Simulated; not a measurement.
# Lu4, a composed functional: a self-consistent calculation at fixed positions

Program: an electronic-structure code (development build), plane waves with its own PAW datasets. The cell is a known structure type with other elements put in, then strained and with its atoms displaced. It was generated, and needn't be a real material.

## Input

Lengths are in Å, energies in eV and positions fractional. Keys for the starting density, mixing and convergence are left out.

```yaml
crystal:
  lattice:
    - [1.677241, 2.904029, -0.001057]
    - [-1.679264, 2.905197, 0.000461]
    - [-0.004877, -0.001105, 10.762097]
  atoms:
    - { symbol: Lu, position: [0.022823, 0.975909, 0.000744] }
    - { symbol: Lu, position: [0.978088, 0.987838, 0.497181] }
    - { symbol: Lu, position: [0.313128, 0.351485, 0.249262] }
    - { symbol: Lu, position: [0.664678, 0.652481, 0.748364] }
kpoints:
  mp_grid: { grid: [6, 6, 2], shift: [0.0, 0.5, 0.5] }
magnetization:
  spin_polarized: false
scf:
  occupations: { method: fermi_dirac }
  lower_state_search: "off"
hamiltonian:
  pseudopotentials: { kind: paw }
  xc: { exchange: r2scan, correlation: pbe }
basis:
  ecutwfc: 500
```

## Result

- Free energy: -58965.3822 eV per cell, -14741.3455 eV per atom (its zero depends on the PAW datasets)
- Energy extrapolated to zero smearing: -58965.2932 eV per cell
- Valence electrons: 100
- k-points at the start of the run: 36
- Spin: not polarised

Electrons near each atom are the smooth valence density's integral over a sphere (radii in Å: Lu 1.40). The spheres may overlap, only waves up to 11 Å⁻¹ are summed, and the values aren't ionic charges.

| Atom | Electrons |
|---|---|
| Lu 1 | 22.93 |
| Lu 2 | 22.94 |
| Lu 3 | 22.95 |
| Lu 4 | 22.93 |

Long-wave Fourier components of the smooth valence density, as its integral over the cell times exp(-iG·r), in electrons:

| h k l | d, Å | Re | Im |
|---|---|---|---|
| 0 0 1 | 10.762 | -0.13 | -0.54 |
| 0 0 2 | 5.381 | -0.02 | -0.08 |
| 0 0 3 | 3.587 | 0.34 | -1.26 |
| 0 1 0 | 2.907 | 13.7 | 4.05 |
| 1 0 0 | 2.905 | 18.2 | -1.14 |
| 1 1 0 | 2.905 | 17.8 | 2.82 |
| 0 1 1 | 2.807 | -26.7 | 0.98 |
| 0 1 -1 | 2.806 | 26.5 | 1.06 |
| 1 0 -1 | 2.806 | 29.3 | -2.40 |
| 1 1 -1 | 2.804 | -28.7 | -4.44 |
| 1 0 1 | 2.804 | -29.2 | -7.20 |
| 1 1 1 | 2.804 | 29.5 | -1.82 |
| 0 0 4 | 2.691 | 63.9 | 1.79 |
| 0 1 2 | 2.558 | 48.9 | 3.96 |

This state isn't known to be the ground state.
